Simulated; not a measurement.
# KF, a composed functional: a self-consistent calculation at fixed positions

Program: an electronic-structure code (development build), plane waves with its own PAW datasets. The system is an isolated atom, molecule or cluster in a periodic box.

## Input

Lengths are in Å, energies in eV and positions fractional. Keys for the starting density, mixing and convergence are left out.

```yaml
crystal:
  lattice:
    - [11.399323, 0.0, 0.0]
    - [0.0, 11.918836, 0.0]
    - [0.0, 0.0, 9.567948]
  atoms:
    - { symbol: K, position: [0.513762, 0.313017, 0.062288] }
    - { symbol: F, position: [0.747939, 0.35846, 0.933101] }
kpoints:
  mp_grid: { grid: [1, 1, 1], shift: [0.0, 0.0, 0.0] }
magnetization:
  spin_polarized: false
scf:
  occupations: { method: fermi_dirac, width: 0.03 }
  lower_state_search: "off"
hamiltonian:
  pseudopotentials: { kind: paw }
  xc: { exchange: r2scan, correlation: pbe }
basis:
  ecutwfc: 500
```

## Result

- Free energy: -2351.8934 eV per cell, -1175.9467 eV per atom (its zero depends on the PAW datasets)
- Energy extrapolated to zero smearing: -2351.8934 eV per cell
- Valence electrons: 16
- k-points at the start of the run: 1
- Spin: not polarised

Electrons near each atom are the smooth valence density's integral over a sphere (radii in Å: K 1.40, F 0.96). The spheres may overlap, only waves up to 11 Å⁻¹ are summed, and the values aren't ionic charges.

| Atom | Electrons |
|---|---|
| K 1 | 7.77 |
| F 2 | 6.66 |

Long-wave Fourier components of the smooth valence density, as its integral over the cell times exp(-iG·r), in electrons:

| h k l | d, Å | Re | Im |
|---|---|---|---|
| 0 1 0 | 11.919 | -7.88 | -13.2 |
| 1 0 0 | 11.399 | -7.92 | 8.38 |
| 0 0 1 | 9.568 | 14.1 | 0.15 |
| 1 1 0 | 8.238 | 9.44 | 2.09 |
| 1 -1 0 | 8.238 | -3.44 | -12.1 |
| 0 1 1 | 7.461 | -7.24 | -12.5 |
| 0 1 -1 | 7.461 | -6.65 | -10.9 |
| 1 0 1 | 7.329 | -9.76 | 10.1 |
| 1 0 -1 | 7.329 | -4.21 | 4.59 |
| 1 1 1 | 6.243 | 12.6 | 2.90 |
| 1 1 -1 | 6.243 | 4.05 | 0.81 |
| 1 -1 1 | 6.243 | -3.77 | -13.7 |
| 1 -1 -1 | 6.243 | -2.28 | -7.53 |
| 0 2 0 | 5.959 | -6.54 | 12.1 |

This state isn't known to be the ground state.
